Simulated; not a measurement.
# P2K3SrBe, PBE: a self-consistent calculation at fixed positions

Program: an electronic-structure code (development build), plane waves with its own PAW datasets. The cell is a crystal's, with a point defect. It was generated, and needn't be a real material.

## Input

Lengths are in Å, energies in eV and positions fractional. Keys for the starting density, mixing and convergence are left out.

```yaml
crystal:
  lattice:
    - [5.666397, 0.007161, 0.009641]
    - [-2.826996, 4.830951, 0.009893]
    - [0.010318, -3.197548, 8.384436]
  atoms:
    - { symbol: P, position: [0.070533, 0.155532, 0.235935] }
    - { symbol: P, position: [0.928863, 0.835042, 0.772532] }
    - { symbol: K, position: [0.378138, 0.745714, 0.131716] }
    - { symbol: K, position: [0.636563, 0.253889, 0.864122] }
    - { symbol: Sr, position: [0.209157, 0.43132, 0.626887] }
    - { symbol: K, position: [0.801098, 0.581589, 0.374864] }
    - { symbol: Be, position: [0.981071, 0.97057, 0.999439] }
kpoints:
  mp_grid: { grid: [4, 4, 2], shift: [0.5, 0.5, 0.0] }
magnetization:
  spin_polarized: false
scf:
  occupations: { method: fermi_dirac }
  lower_state_search: "off"
hamiltonian:
  pseudopotentials: { kind: paw }
  xc: pbe
basis:
  ecutwfc: 420
```

## Result

- Free energy: -9764.0224 eV per cell, -1394.8603 eV per atom (its zero depends on the PAW datasets)
- Energy extrapolated to zero smearing: -9763.9705 eV per cell
- Valence electrons: 49
- k-points at the start of the run: 16
- Spin: not polarised

Electrons near each atom are the smooth valence density's integral over a sphere (radii in Å: P 1.39, K 1.40, Sr 1.40, Be 1.31). The spheres may overlap, only waves up to 11 Å⁻¹ are summed, and the values aren't ionic charges.

| Atom | Electrons |
|---|---|
| P 1 | 4.43 |
| P 2 | 4.49 |
| K 3 | 7.85 |
| K 4 | 7.86 |
| Sr 5 | 7.95 |
| K 6 | 7.84 |
| Be 7 | 2.28 |

Long-wave Fourier components of the smooth valence density, as its integral over the cell times exp(-iG·r), in electrons:

| h k l | d, Å | Re | Im |
|---|---|---|---|
| 0 0 1 | 8.394 | 1.72 | 0.54 |
| 1 0 0 | 4.810 | 2.23 | 0.43 |
| 1 -1 0 | 4.794 | 0.14 | 0.27 |
| 0 1 -1 | 4.742 | 1.36 | 0.59 |
| 1 -1 1 | 4.553 | -4.68 | -0.37 |
| 1 0 -1 | 4.552 | -5.70 | 0.48 |
| 0 1 0 | 4.522 | -7.20 | 0.81 |
| 0 0 2 | 4.197 | -6.77 | 0.38 |
| 1 0 1 | 3.875 | -7.31 | 0.13 |
| 1 -1 -1 | 3.859 | -6.81 | 0.96 |
| 0 1 -2 | 3.823 | -7.34 | 0.34 |
| 1 -1 2 | 3.506 | 17.1 | 0.12 |
| 1 0 -2 | 3.499 | 16.6 | -1.13 |
| 0 1 1 | 3.498 | 15.7 | -0.13 |

This state isn't known to be the ground state.
